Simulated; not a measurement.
# Rb2MoNaF6, r2SCAN: a self-consistent calculation at fixed positions

Program: an electronic-structure code (development build), plane waves with its own PAW datasets. The cell is strained, with displaced atoms. It was generated, and needn't be a real material.

## Input

Lengths are in Å, energies in eV and positions fractional. Keys for the starting density, mixing and convergence are left out.

```yaml
crystal:
  lattice:
    - [0.033291, 4.083319, 4.165215]
    - [4.335867, -0.181324, 4.379831]
    - [4.282053, 4.24412, -0.12751]
  atoms:
    - { symbol: Rb, position: [0.253049, 0.245582, 0.248827] }
    - { symbol: Rb, position: [0.764292, 0.741842, 0.734953] }
    - { symbol: Mo, position: [0.016139, 0.996177, 0.002175], spin: 2.0 }
    - { symbol: Na, position: [0.483488, 0.490806, 0.503977] }
    - { symbol: F, position: [0.757164, 0.259815, 0.209839] }
    - { symbol: F, position: [0.23426, 0.772005, 0.239975] }
    - { symbol: F, position: [0.238102, 0.7814, 0.749432] }
    - { symbol: F, position: [0.772263, 0.226314, 0.7549] }
    - { symbol: F, position: [0.213557, 0.235338, 0.784812] }
    - { symbol: F, position: [0.778939, 0.780723, 0.235129] }
kpoints:
  mp_grid: { grid: [4, 4, 4], shift: [0.5, 0.5, 0.0] }
magnetization:
  spin_polarized: true
scf:
  occupations: { method: cold, width: 0.0122 }
hamiltonian:
  pseudopotentials: { kind: paw }
  xc: r2scan
total_charge: -1
basis:
  ecutwfc: 500
```

## Result

- Free energy: -17871.9458 eV per cell, -1787.1946 eV per atom (its zero depends on the PAW datasets)
- Energy extrapolated to zero smearing: -17871.9459 eV per cell
- Valence electrons: 84
- k-points at the start of the run: 32
- Spin: collinear
- Total spin moment of the cell: about 2.2 μB

Electrons near each atom are the smooth valence density's integral over a sphere (radii in Å: Rb 1.40, Mo 1.40, Na 1.40, F 0.96). The spheres may overlap, only waves up to 11 Å⁻¹ are summed, and the values aren't ionic charges. The spin moments are the program's own, from other spheres that don't overlap.

| Atom | Electrons | Spin moment, μB |
|---|---|---|
| Rb 1 | 7.49 | 0.00 |
| Rb 2 | 7.50 | 0.00 |
| Mo 3 | 13.54 | 1.04 |
| Na 4 | 8.46 | 0.00 |
| F 5 | 6.79 | 0.02 |
| F 6 | 6.82 | 0.04 |
| F 7 | 6.79 | 0.03 |
| F 8 | 6.77 | 0.02 |
| F 9 | 6.83 | 0.05 |
| F 10 | 6.80 | 0.05 |

Long-wave Fourier components of the smooth valence density, as its integral over the cell times exp(-iG·r), in electrons:

| h k l | d, Å | Re | Im |
|---|---|---|---|
| 0 1 0 | 5.129 | 7.80 | -0.38 |
| 0 0 1 | 5.045 | 6.95 | 0.11 |
| 1 1 1 | 4.848 | 7.86 | -2.20 |
| 1 0 0 | 4.799 | 8.43 | -1.83 |
| 1 1 0 | 4.325 | 19.3 | -0.76 |
| 0 1 1 | 4.292 | 18.7 | -1.85 |
| 1 0 1 | 4.244 | 18.4 | 0.81 |
| 0 1 -1 | 3.157 | 12.9 | -2.14 |
| 1 2 1 | 3.077 | 12.9 | 4.26 |
| 1 -1 0 | 3.023 | 12.2 | -1.97 |
| 1 0 -1 | 3.017 | 12.5 | -0.77 |
| 1 1 2 | 3.012 | 12.0 | -2.76 |
| 2 1 1 | 2.916 | 11.8 | 1.16 |
| 1 2 0 | 2.677 | -1.60 | -1.60 |

This state isn't known to be the ground state.
